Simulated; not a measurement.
# NH3, BLYP: a self-consistent calculation at fixed positions

Program: an electronic-structure code (development build), plane waves with its own PAW datasets. The system is an isolated atom, molecule or cluster in a periodic box.

## Input

Lengths are in Å, energies in eV and positions fractional. Keys for the starting density, mixing and convergence are left out.

```yaml
crystal:
  lattice:
    - [9.552714, 0.0, 0.0]
    - [0.0, 9.997423, 0.0]
    - [0.0, 0.0, 9.986699]
  atoms:
    - { symbol: "N", position: [0.462247583, 0.470051902, 0.481646623] }
    - { symbol: H, position: [0.551515103, 0.470114509, 0.428995404] }
    - { symbol: H, position: [0.478722603, 0.428535253, 0.571004596] }
    - { symbol: H, position: [0.448484897, 0.571464747, 0.501261867] }
kpoints:
  mp_grid: { grid: [1, 1, 1], shift: [0.0, 0.0, 0.0] }
magnetization:
  spin_polarized: false
scf:
  occupations: { method: fermi_dirac }
  lower_state_search: "off"
hamiltonian:
  pseudopotentials: { kind: paw }
  xc: blyp
basis:
  ecutwfc: 420
```

## Result

- Free energy: -434.0090 eV per cell, -108.5022 eV per atom (its zero depends on the PAW datasets)
- Energy extrapolated to zero smearing: -434.0090 eV per cell
- Valence electrons: 8
- k-points at the start of the run: 1
- Spin: not polarised

Electrons near each atom are the smooth valence density's integral over a sphere (radii in Å: N 1.02, H 0.66). The spheres may overlap, only waves up to 11 Å⁻¹ are summed, and the values aren't ionic charges.

| Atom | Electrons |
|---|---|
| N 1 | 5.44 |
| H 2 | 0.99 |
| H 3 | 1.00 |
| H 4 | 0.92 |

Long-wave Fourier components of the smooth valence density, as its integral over the cell times exp(-iG·r), in electrons:

| h k l | d, Å | Re | Im |
|---|---|---|---|
| 0 1 0 | 9.997 | -7.41 | -1.16 |
| 0 0 1 | 9.987 | -7.48 | -0.63 |
| 1 0 0 | 9.553 | -7.37 | -1.39 |
| 0 1 1 | 7.066 | 6.88 | 1.67 |
| 0 1 -1 | 7.066 | 7.01 | 0.44 |
| 1 1 0 | 6.907 | 6.68 | 2.35 |
| 1 -1 0 | 6.907 | 7.00 | 0.20 |
| 1 0 1 | 6.903 | 6.86 | 1.89 |
| 1 0 -1 | 6.903 | 6.95 | 0.76 |
| 1 1 1 | 5.681 | -6.17 | -2.75 |
| 1 1 -1 | 5.681 | -6.36 | -1.66 |
| 1 -1 1 | 5.681 | -6.58 | -0.79 |
| 1 -1 -1 | 5.681 | -6.56 | 0.32 |
| 0 2 0 | 4.999 | 5.91 | 2.00 |

This state isn't known to be the ground state.
